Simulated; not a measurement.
# Tl2Zn2, r2SCAN: a self-consistent calculation at fixed positions

Program: an electronic-structure code (development build), plane waves with its own PAW datasets. The cell is a known structure type with other elements put in, then strained and with its atoms displaced. It was generated, and needn't be a real material.

## Input

Lengths are in Å, energies in eV and positions fractional. Keys for the starting density, mixing and convergence are left out.

```yaml
crystal:
  lattice:
    - [4.652909, -0.001572, -0.007492]
    - [-2.327816, 3.818307, -0.001436]
    - [-0.009369, -0.007482, 5.655901]
  atoms:
    - { symbol: Tl, position: [0.334337, 0.715234, 0.261178] }
    - { symbol: Tl, position: [0.638077, 0.308626, 0.733709] }
    - { symbol: Zn, position: [0.04638, 0.074017, 0.031905] }
    - { symbol: Zn, position: [0.007486, 0.980773, 0.477708] }
kpoints:
  mp_grid: { grid: [5, 5, 3], shift: [0.0, 0.5, 0.0] }
magnetization:
  spin_polarized: false
scf:
  occupations: { method: fermi_dirac }
  lower_state_search: "off"
hamiltonian:
  pseudopotentials: { kind: paw }
  xc: r2scan
basis:
  ecutwfc: 500
```

## Result

- Free energy: -29567.6786 eV per cell, -7391.9197 eV per atom (its zero depends on the PAW datasets)
- Energy extrapolated to zero smearing: -29567.6581 eV per cell
- Valence electrons: 50
- k-points at the start of the run: 38
- Spin: not polarised

Electrons near each atom are the smooth valence density's integral over a sphere (radii in Å: Tl 1.40, Zn 1.40). The spheres may overlap, only waves up to 11 Å⁻¹ are summed, and the values aren't ionic charges.

| Atom | Electrons |
|---|---|
| Tl 1 | 11.32 |
| Tl 2 | 11.25 |
| Zn 3 | 11.12 |
| Zn 4 | 11.18 |

Long-wave Fourier components of the smooth valence density, as its integral over the cell times exp(-iG·r), in electrons:

| h k l | d, Å | Re | Im |
|---|---|---|---|
| 0 0 1 | 5.656 | -1.94 | -3.65 |
| 1 -1 0 | 3.974 | 8.23 | -1.69 |
| 1 0 0 | 3.972 | 8.61 | -4.11 |
| 0 1 0 | 3.817 | 12.9 | -2.74 |
| 1 0 -1 | 3.257 | 13.0 | 1.74 |
| 1 -1 -1 | 3.254 | -11.1 | 4.32 |
| 1 -1 1 | 3.250 | 12.4 | 2.23 |
| 1 0 1 | 3.244 | -12.4 | -6.15 |
| 0 1 -1 | 3.168 | -13.8 | -0.88 |
| 0 1 1 | 3.160 | 12.7 | -8.46 |
| 0 0 2 | 2.828 | 2.48 | -1.33 |
| 2 -1 0 | 2.326 | 23.7 | 0.04 |
| 1 0 -2 | 2.308 | 18.0 | -1.28 |
| 1 -1 -2 | 2.306 | 19.5 | 1.72 |

This state isn't known to be the ground state.
